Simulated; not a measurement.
# In2HgF4, a composed functional: a self-consistent calculation at fixed positions

Program: an electronic-structure code (development build), plane waves with its own PAW datasets. The cell is a known structure type with other elements put in, at an estimated volume. It was generated, and needn't be a real material.

## Input

Lengths are in Å, energies in eV and positions fractional. Keys for the starting density, mixing and convergence are left out.

```yaml
crystal:
  lattice:
    - [0.0, 5.202212, 0.0]
    - [5.202212, 0.0, 0.0]
    - [2.601106, 2.601106, -5.201371]
  atoms:
    - { symbol: In, position: [0.75, 0.25, 0.5] }
    - { symbol: Hg, position: [0.0, 0.0, 0.0] }
    - { symbol: F, position: [0.365, 0.405, 0.73] }
    - { symbol: F, position: [0.595, 0.095, 0.27] }
    - { symbol: F, position: [0.905, 0.865, 0.73] }
    - { symbol: F, position: [0.135, 0.635, 0.27] }
    - { symbol: In, position: [0.5, 0.5, 0.0] }
kpoints:
  mp_grid: { grid: [2, 2, 2], shift: [0, 0, 0] }
magnetization:
  spin_polarized: false
scf:
  occupations: { method: cold, width: 0.0579 }
hamiltonian:
  pseudopotentials: { kind: paw }
  xc: { preset: r2scan0, exx: 0.083 }
basis:
  ecutwfc: 500
```

## Result

The hybrid ran on the mesh above. Its free energy and density were then corrected to a 4×4×4 mesh, by adding the change that an r2SCAN run showed between the two meshes.

- Free energy: -28287.5339 eV per cell, -4041.0763 eV per atom (its zero depends on the PAW datasets)
- Valence electrons: 74
- k-points at the start of the run: 4
- Spin: not polarised

Electrons near each atom are the smooth valence density's integral over a sphere (radii in Å: In 1.40, Hg 1.40, F 0.96). The spheres may overlap, only waves up to 11 Å⁻¹ are summed, and the values aren't ionic charges.

| Atom | Electrons |
|---|---|
| In 1 | 11.21 |
| Hg 2 | 18.43 |
| F 3 | 6.69 |
| F 4 | 6.69 |
| F 5 | 6.69 |
| F 6 | 6.69 |
| In 7 | 11.21 |

Long-wave Fourier components of the smooth valence density, as its integral over the cell times exp(-iG·r), in electrons:

| h k l | d, Å | Re | Im |
|---|---|---|---|
| 0 0 1 | 5.201 | 13.4 | 0.00 |
| 0 1 0 | 4.653 | 6.23 | -7.39 |
| 0 1 1 | 4.653 | 6.23 | 7.39 |
| 1 0 0 | 4.653 | 6.23 | 7.39 |
| 1 0 1 | 4.653 | 6.23 | -7.39 |
| 1 1 1 | 3.679 | 13.9 | 0.00 |
| 1 -1 0 | 3.679 | 13.9 | 0.00 |
| 1 1 0 | 3.003 | 27.7 | 21.5 |
| 1 1 2 | 3.003 | 27.7 | -21.5 |
| 1 -1 1 | 3.003 | 27.7 | 21.5 |
| 1 -1 -1 | 3.003 | 27.7 | -21.5 |
| 0 1 2 | 2.885 | 4.84 | -8.73 |
| 0 1 -1 | 2.885 | 4.84 | 8.73 |
| 1 0 2 | 2.885 | 4.84 | 8.73 |

This state isn't known to be the ground state.
